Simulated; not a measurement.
# TaSe2Pb, a composed functional: a self-consistent calculation at fixed positions

Program: an electronic-structure code (development build), plane waves with its own PAW datasets. The cell matches entry 1537921 of the Crystallography Open Database, at 1.029 times its volume per atom.

## Input

Lengths are in Å, energies in eV and positions fractional. Keys for the starting density, mixing and convergence are left out.

```yaml
crystal:
  lattice:
    - [3.472711, 0.0, 0.0]
    - [-1.736356, 3.007459, 0.0]
    - [0.0, 0.0, 9.43891]
  atoms:
    - { symbol: Ta, position: [0.3333, 0.6667, 0.5] }
    - { symbol: Se, position: [0.0, 0.0, 0.31] }
    - { symbol: Se, position: [0.0, 0.0, 0.69] }
    - { symbol: Pb, position: [0.0, 0.0, 0.0] }
kpoints:
  mp_grid: { grid: [4, 4, 1], shift: [0, 0, 0] }
magnetization:
  spin_polarized: false
scf:
  occupations: { method: fermi_dirac, width: 0.0214 }
hamiltonian:
  pseudopotentials: { kind: paw }
  xc: { exchange: pbesol, correlation: pbesol, exx: { coeff: 0.136 } }
basis:
  ecutwfc: 420
```

## Result

The hybrid ran on the mesh above. Its free energy and density were then corrected to a 6×6×2 mesh, by adding the change that a PBEsol run showed between the two meshes.

- Free energy: -32469.0254 eV per cell, -8117.2563 eV per atom (its zero depends on the PAW datasets)
- Valence electrons: 59
- k-points at the start of the run: 7
- Spin: not polarised

Electrons near each atom are the smooth valence density's integral over a sphere (radii in Å: Ta 1.40, Se 1.40, Pb 1.40). The spheres may overlap, only waves up to 11 Å⁻¹ are summed, and the values aren't ionic charges.

| Atom | Electrons |
|---|---|
| Ta 1 | 11.00 |
| Se 2 | 15.10 |
| Se 3 | 15.10 |
| Pb 4 | 11.90 |

Long-wave Fourier components of the smooth valence density, as its integral over the cell times exp(-iG·r), in electrons:

| h k l | d, Å | Re | Im |
|---|---|---|---|
| 0 0 1 | 9.439 | -10.3 | 0.00 |
| 0 0 2 | 4.720 | 0.38 | 0.00 |
| 0 0 3 | 3.146 | 21.4 | 0.00 |
| 0 1 0 | 3.007 | 25.9 | 5.61 |
| 1 0 0 | 3.007 | 25.9 | -5.61 |
| 1 -1 0 | 3.007 | 25.9 | 5.61 |
| 0 1 1 | 2.865 | 2.37 | -5.27 |
| 0 1 -1 | 2.865 | 2.37 | -5.27 |
| 1 0 1 | 2.865 | 2.37 | 5.27 |
| 1 0 -1 | 2.865 | 2.37 | 5.27 |
| 1 -1 1 | 2.865 | 2.37 | -5.27 |
| 1 -1 -1 | 2.865 | 2.37 | -5.27 |
| 0 1 2 | 2.536 | -10.5 | 4.43 |
| 0 1 -2 | 2.536 | -10.5 | 4.43 |

This state isn't known to be the ground state.
